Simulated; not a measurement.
# O2Se6Na6As2, PBE: a self-consistent calculation at fixed positions

Program: an electronic-structure code (development build), plane waves with its own PAW datasets. The cell is a known structure type with other elements put in, then strained and with its atoms displaced. It was generated, and needn't be a real material.

## Input

Lengths are in Å, energies in eV and positions fractional. Keys for the starting density, mixing and convergence are left out.

```yaml
crystal:
  lattice:
    - [5.010063, 6.190815, -0.134467]
    - [4.765975, -5.989764, -0.07149]
    - [0.128468, 0.032357, -6.137317]
  atoms:
    - { symbol: O, position: [0.803814, 0.1989, 0.364878] }
    - { symbol: O, position: [0.184583, 0.808554, 0.871248] }
    - { symbol: Se, position: [0.631194, 0.38036, 0.720355] }
    - { symbol: Se, position: [0.373634, 0.62725, 0.224178] }
    - { symbol: Na, position: [0.309265, 0.065697, 0.77442] }
    - { symbol: Na, position: [0.697465, 0.91819, 0.243318] }
    - { symbol: Na, position: [0.916088, 0.690559, 0.754309] }
    - { symbol: Na, position: [0.07572, 0.307316, 0.245719] }
    - { symbol: Se, position: [0.689284, 0.955546, 0.789943] }
    - { symbol: Se, position: [0.297609, 0.051914, 0.258187] }
    - { symbol: Se, position: [0.047334, 0.310716, 0.786538] }
    - { symbol: Se, position: [0.934967, 0.692358, 0.264172] }
    - { symbol: As, position: [0.796428, 0.208683, 0.630974] }
    - { symbol: As, position: [0.197727, 0.807443, 0.125784] }
    - { symbol: Na, position: [0.366699, 0.64577, 0.683212] }
    - { symbol: Na, position: [0.637519, 0.368491, 0.191353] }
kpoints:
  mp_grid: { grid: [3, 3, 3], shift: [0.0, 0.5, 0.5] }
magnetization:
  spin_polarized: false
scf:
  occupations: { method: fermi_dirac }
  lower_state_search: "off"
hamiltonian:
  pseudopotentials: { kind: paw }
  xc: pbe
basis:
  ecutwfc: 420
```

## Result

- Free energy: -52587.5559 eV per cell, -3286.7222 eV per atom (its zero depends on the PAW datasets)
- Energy extrapolated to zero smearing: -52587.5559 eV per cell
- Valence electrons: 192
- k-points at the start of the run: 14
- Spin: not polarised

Electrons near each atom are the smooth valence density's integral over a sphere (radii in Å: O 0.95, Se 1.40, Na 1.40, As 1.40). The spheres may overlap, only waves up to 11 Å⁻¹ are summed, and the values aren't ionic charges.

| Atom | Electrons |
|---|---|
| O 1 | 5.84 |
| O 2 | 5.95 |
| Se 3 | 15.31 |
| Se 4 | 15.17 |
| Na 5 | 8.42 |
| Na 6 | 8.32 |
| Na 7 | 8.30 |
| Na 8 | 8.33 |
| Se 9 | 15.27 |
| Se 10 | 15.38 |
| Se 11 | 15.16 |
| Se 12 | 15.20 |
| As 13 | 15.70 |
| As 14 | 15.98 |
| Na 15 | 8.23 |
| Na 16 | 8.26 |

Long-wave Fourier components of the smooth valence density, as its integral over the cell times exp(-iG·r), in electrons:

| h k l | d, Å | Re | Im |
|---|---|---|---|
| 1 0 0 | 7.771 | 8.09 | 2.46 |
| 0 1 0 | 7.471 | 6.86 | 0.63 |
| 0 0 1 | 6.133 | 6.66 | -0.92 |
| 1 -1 0 | 6.086 | -30.5 | -2.24 |
| 1 0 1 | 4.908 | -25.7 | -21.4 |
| 1 1 0 | 4.882 | 20.8 | -4.45 |
| 0 1 1 | 4.803 | 31.4 | 18.1 |
| 1 0 -1 | 4.725 | 28.9 | -19.4 |
| 0 1 -1 | 4.680 | -22.0 | 19.2 |
| 1 -1 1 | 4.340 | -14.2 | -13.0 |
| 1 -1 -1 | 4.300 | 14.7 | -3.42 |
| 1 1 1 | 3.900 | -4.00 | 0.62 |
| 2 0 0 | 3.885 | -32.8 | 0.28 |
| 2 -1 0 | 3.801 | -16.7 | -2.14 |

This state isn't known to be the ground state.
